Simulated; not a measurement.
# Ca2Ni2Ge2H2, a composed functional: a self-consistent calculation at fixed positions

Program: an electronic-structure code (development build), plane waves with its own PAW datasets. The cell is strained, with displaced atoms. It was generated, and needn't be a real material.

## Input

Lengths are in Å, energies in eV and positions fractional. Keys for the starting density, mixing and convergence are left out.

```yaml
crystal:
  lattice:
    - [3.908819, 0.003575, 0.003439]
    - [0.003575, 4.031792, -0.037888]
    - [0.00667, -0.07348, 7.541958]
  atoms:
    - { symbol: Ca, position: [0.21611, 0.271679, 0.140875] }
    - { symbol: Ca, position: [0.759113, 0.730507, 0.837363] }
    - { symbol: Ni, position: [0.679536, 0.215845, 0.484536] }
    - { symbol: Ni, position: [0.29296, 0.829337, 0.472326] }
    - { symbol: Ge, position: [0.285457, 0.196071, 0.645267] }
    - { symbol: Ge, position: [0.789843, 0.734892, 0.333488] }
    - { symbol: H, position: [0.676394, 0.245913, 0.979398] }
    - { symbol: H, position: [0.190472, 0.762305, 0.973774] }
kpoints:
  mp_grid: { grid: [3, 3, 2], shift: [0, 0, 0] }
magnetization:
  spin_polarized: false
scf:
  occupations: { method: fermi_dirac, width: 0.0602 }
hamiltonian:
  pseudopotentials: { kind: paw }
  xc: { preset: r2scan0, exx: 0.397 }
basis:
  ecutwfc: 500
```

## Result

The hybrid ran on the mesh above. Its free energy and density were then corrected to a 5×5×3 mesh, by adding the change that an r2SCAN run showed between the two meshes.

- Free energy: -23960.0168 eV per cell, -2995.0021 eV per atom (its zero depends on the PAW datasets)
- Valence electrons: 86
- k-points at the start of the run: 10
- Spin: not polarised

Electrons near each atom are the smooth valence density's integral over a sphere (radii in Å: Ca 1.40, Ni 1.38, Ge 1.40, H 0.66). The spheres may overlap, only waves up to 11 Å⁻¹ are summed, and the values aren't ionic charges.

| Atom | Electrons |
|---|---|
| Ca 1 | 8.44 |
| Ca 2 | 8.49 |
| Ni 3 | 18.45 |
| Ni 4 | 18.54 |
| Ge 5 | 13.88 |
| Ge 6 | 13.29 |
| H 7 | 0.68 |
| H 8 | 0.69 |

Long-wave Fourier components of the smooth valence density, as its integral over the cell times exp(-iG·r), in electrons:

| h k l | d, Å | Re | Im |
|---|---|---|---|
| 0 0 1 | 7.541 | -36.4 | -4.64 |
| 0 1 0 | 4.031 | 11.6 | -0.92 |
| 1 0 0 | 3.909 | -8.58 | -0.87 |
| 0 0 2 | 3.771 | 18.1 | 6.86 |
| 0 1 -1 | 3.584 | -20.3 | -0.42 |
| 0 1 1 | 3.527 | -5.06 | 3.85 |
| 1 0 1 | 3.473 | 16.8 | -2.25 |
| 1 0 -1 | 3.468 | 5.58 | 4.76 |
| 1 1 0 | 2.809 | -7.48 | -0.90 |
| 1 -1 0 | 2.804 | -0.54 | -14.0 |
| 0 1 -2 | 2.780 | 36.5 | -4.62 |
| 0 1 2 | 2.728 | -18.3 | -6.30 |
| 1 0 2 | 2.716 | -33.4 | -2.92 |
| 1 0 -2 | 2.711 | 13.7 | -4.64 |

This state isn't known to be the ground state.
